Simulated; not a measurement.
# O2Co2, r2SCAN with spin-orbit coupling: a self-consistent calculation at fixed positions

Program: an electronic-structure code (development build), plane waves with its own PAW datasets. The cell is strained, with displaced atoms. It was generated, and needn't be a real material.

## Input

Lengths are in Å, energies in eV and positions fractional. Keys for the starting density, mixing and convergence are left out.

```yaml
crystal:
  lattice:
    - [-2.069926, 4.153433, 2.082052]
    - [2.065066, -0.00629, 2.089772]
    - [2.061375, 2.07374, -0.002599]
  atoms:
    - { symbol: O, position: [0.273122, 0.762384, 0.458989] }
    - { symbol: O, position: [0.747218, 0.224408, 0.495953] }
    - { symbol: Co, position: [0.987123, 0.998509, 0.032553], spin: 3, spin_axis: [0.70499, 0.70922, -0.00089] }
    - { symbol: Co, position: [0.487355, 0.44412, 0.049962], spin: -3, spin_axis: [0.70499, 0.70922, -0.00089] }
kpoints:
  mp_grid: { grid: [4, 7, 7], shift: [0.5, 0.0, 0.0] }
magnetization:
  noncollinear: true
  spin_orbit: true
scf:
  occupations: { method: fermi_dirac }
hamiltonian:
  pseudopotentials: { kind: paw_fr }
  xc: r2scan
basis:
  ecutwfc: 500
```

## Result

- Free energy: -11396.1059 eV per cell, -2849.0265 eV per atom (its zero depends on the PAW datasets)
- Energy extrapolated to zero smearing: -11396.1019 eV per cell
- Valence electrons: 46
- k-points at the start of the run: 196
- Spin: spinor wavefunctions
- Total spin moment of the cell: about (0.0, 0.0, 0.0) μB

Electrons near each atom are the smooth valence density's integral over a sphere (radii in Å: O 0.95, Co 1.39). The spheres may overlap, only waves up to 11 Å⁻¹ are summed, and the values aren't ionic charges. The spin moments are the program's own, under a smooth weight round each atom that overlaps its neighbours', so an atom can show some of a neighbour's spin and they needn't add up to the total.

| Atom | Electrons | Spin moment (x, y, z), μB |
|---|---|---|
| O 1 | 5.82 | -0.14, -0.14, 0.00 |
| O 2 | 5.80 | 0.06, 0.06, 0.00 |
| Co 3 | 16.72 | 1.71, 1.72, 0.00 |
| Co 4 | 17.09 | -1.72, -1.73, 0.00 |

Long-wave Fourier components of the smooth valence density, as its integral over the cell times exp(-iG·r), in electrons:

| h k l | d, Å | Re | Im |
|---|---|---|---|
| 1 0 0 | 4.795 | -0.89 | 0.08 |
| 0 1 0 | 2.519 | 1.61 | -3.76 |
| 1 0 1 | 2.505 | -0.05 | 1.21 |
| 0 1 1 | 2.491 | -0.22 | -2.62 |
| 1 -1 0 | 2.403 | 14.1 | -1.38 |
| 0 0 1 | 2.398 | 13.8 | -6.72 |
| 2 0 0 | 2.397 | 14.4 | 4.50 |
| 1 1 1 | 2.394 | 14.4 | -0.88 |
| 1 1 0 | 2.089 | 25.3 | 4.93 |
| 2 0 1 | 2.077 | 26.1 | -1.89 |
| 1 -1 -1 | 2.064 | 25.5 | 1.58 |
| 2 1 1 | 1.907 | 1.12 | -2.08 |
| 1 0 -1 | 1.905 | 1.43 | -1.17 |
| 2 -1 0 | 1.905 | 0.30 | 3.16 |

This state isn't known to be the ground state.
